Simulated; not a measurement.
# Sb2Na2Ti2O, r2SCAN: a self-consistent calculation at fixed positions

Program: an electronic-structure code (development build), plane waves with its own PAW datasets. The cell is strained, with displaced atoms. It was generated, and needn't be a real material.

## Input

Lengths are in Å, energies in eV and positions fractional. Keys for the starting density, mixing and convergence are left out.

```yaml
crystal:
  lattice:
    - [-0.194264, 4.173467, 0.044142]
    - [4.208967, -0.194264, -0.077354]
    - [2.161571, 1.901597, -8.440525]
  atoms:
    - { symbol: Sb, position: [0.115044, 0.116036, 0.75949] }
    - { symbol: Sb, position: [0.912213, 0.880185, 0.246241] }
    - { symbol: Na, position: [0.33294, 0.317642, 0.372224] }
    - { symbol: Na, position: [0.721461, 0.666118, 0.638128] }
    - { symbol: Ti, position: [0.487693, 0.009627, 0.996613] }
    - { symbol: Ti, position: [0.997252, 0.463047, 0.012136] }
    - { symbol: O, position: [0.523292, 0.470821, 0.00957] }
kpoints:
  mp_grid: { grid: [5, 5, 2], shift: [0.5, 0.5, 0.0] }
magnetization:
  spin_polarized: true
  magnetic_field: 22.26
scf:
  occupations: { method: methfessel_paxton, width: 0.2436 }
hamiltonian:
  pseudopotentials: { kind: paw }
  xc: r2scan
basis:
  ecutwfc: 500
```

## Result

- Free energy: -21558.4881 eV per cell, -3079.7840 eV per atom (its zero depends on the PAW datasets)
- Energy extrapolated to zero smearing: -21558.4908 eV per cell
- Valence electrons: 78
- k-points at the start of the run: 26
- Spin: collinear
- Total spin moment of the cell: about 1.7 μB

Electrons near each atom are the smooth valence density's integral over a sphere (radii in Å: Sb 1.40, Na 1.40, Ti 1.40, O 0.95). The spheres may overlap, only waves up to 11 Å⁻¹ are summed, and the values aren't ionic charges. The spin moments are the program's own, from other spheres that don't overlap.

| Atom | Electrons | Spin moment, μB |
|---|---|---|
| Sb 1 | 13.28 | -0.05 |
| Sb 2 | 13.29 | -0.04 |
| Na 3 | 8.28 | 0.00 |
| Na 4 | 8.29 | 0.00 |
| Ti 5 | 11.00 | 0.53 |
| Ti 6 | 11.00 | 0.54 |
| O 7 | 5.75 | -0.01 |

Long-wave Fourier components of the smooth valence density, as its integral over the cell times exp(-iG·r), in electrons:

| h k l | d, Å | Re | Im |
|---|---|---|---|
| 0 0 1 | 8.418 | 17.7 | -0.61 |
| 0 0 2 | 4.209 | -1.02 | -0.70 |
| 0 1 1 | 4.103 | 5.55 | -2.60 |
| 1 0 0 | 4.056 | 7.74 | -0.45 |
| 0 1 0 | 4.036 | 4.74 | -3.70 |
| 1 0 1 | 4.021 | 2.07 | -0.40 |
| 0 1 2 | 3.417 | -5.18 | -0.99 |
| 1 0 -1 | 3.372 | -2.93 | -0.33 |
| 1 0 2 | 3.313 | -5.92 | -2.13 |
| 0 1 -1 | 3.304 | -3.28 | -3.46 |
| 1 -1 0 | 3.099 | 20.9 | -5.67 |
| 1 -1 -1 | 2.947 | -17.3 | 0.63 |
| 1 -1 1 | 2.871 | -17.9 | 1.22 |
| 1 1 1 | 2.826 | 20.1 | -5.09 |

This state isn't known to be the ground state.
